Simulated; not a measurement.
# HfF6V, r2SCAN: a self-consistent calculation at fixed positions

Program: an electronic-structure code (development build), plane waves with its own PAW datasets. The cell is a known structure type with other elements put in, at an estimated volume. It was generated, and needn't be a real material.

## Input

Lengths are in Å, energies in eV and positions fractional. Keys for the starting density, mixing and convergence are left out.

```yaml
crystal:
  lattice:
    - [2.7929949, 1.6125323, 4.5609402]
    - [-2.7929949, 1.6125323, 4.5609402]
    - [-2.7929949, -4.83760683, 0.0]
  atoms:
    - { symbol: Hf, position: [0.0, 0.5, 0.5] }
    - { symbol: F, position: [0.468, 0.724, 0.234] }
    - { symbol: F, position: [0.958, 0.234, 0.724] }
    - { symbol: F, position: [0.958, 0.234, 0.234] }
    - { symbol: F, position: [0.532, 0.276, 0.766] }
    - { symbol: F, position: [0.042, 0.766, 0.766] }
    - { symbol: F, position: [0.042, 0.766, 0.276] }
    - { symbol: V, position: [0.0, 0.0, 0.0] }
kpoints:
  mp_grid: { grid: [5, 4, 4], shift: [0.5, 0.5, 0.5] }
magnetization:
  spin_polarized: false
scf:
  occupations: { method: fermi_dirac }
  lower_state_search: "off"
hamiltonian:
  pseudopotentials: { kind: paw }
  xc: r2scan
basis:
  ecutwfc: 500
```

## Result

- Free energy: -23516.3591 eV per cell, -2939.5449 eV per atom (its zero depends on the PAW datasets)
- Energy extrapolated to zero smearing: -23516.2115 eV per cell
- Valence electrons: 81
- k-points at the start of the run: 40
- Spin: not polarised

Electrons near each atom are the smooth valence density's integral over a sphere (radii in Å: Hf 1.40, F 0.96, V 1.40). The spheres may overlap, only waves up to 11 Å⁻¹ are summed, and the values aren't ionic charges.

| Atom | Electrons |
|---|---|
| Hf 1 | 23.97 |
| F 2 | 6.81 |
| F 3 | 6.81 |
| F 4 | 6.81 |
| F 5 | 6.81 |
| F 6 | 6.81 |
| F 7 | 6.81 |
| V 8 | 13.80 |

Long-wave Fourier components of the smooth valence density, as its integral over the cell times exp(-iG·r), in electrons:

| h k l | d, Å | Re | Im |
|---|---|---|---|
| 0 0 1 | 4.561 | -10.3 | 0.00 |
| 0 1 0 | 4.561 | -10.3 | 0.00 |
| 1 0 -1 | 4.561 | -10.3 | 0.00 |
| 1 1 0 | 4.561 | 2.91 | 0.00 |
| 1 1 -1 | 3.950 | 41.2 | 0.00 |
| 0 1 1 | 3.950 | 41.2 | 0.00 |
| 1 0 0 | 3.950 | 41.2 | 0.00 |
| 0 1 -1 | 2.793 | 13.9 | 0.00 |
| 1 0 -2 | 2.793 | 13.9 | 0.00 |
| 1 -1 -1 | 2.793 | 13.9 | 0.00 |
| 1 1 1 | 2.793 | 14.6 | 0.00 |
| 1 2 0 | 2.793 | 14.6 | 0.00 |
| 2 1 -1 | 2.793 | 14.6 | 0.00 |
| 1 1 -2 | 2.382 | -11.1 | 0.00 |

This state isn't known to be the ground state.
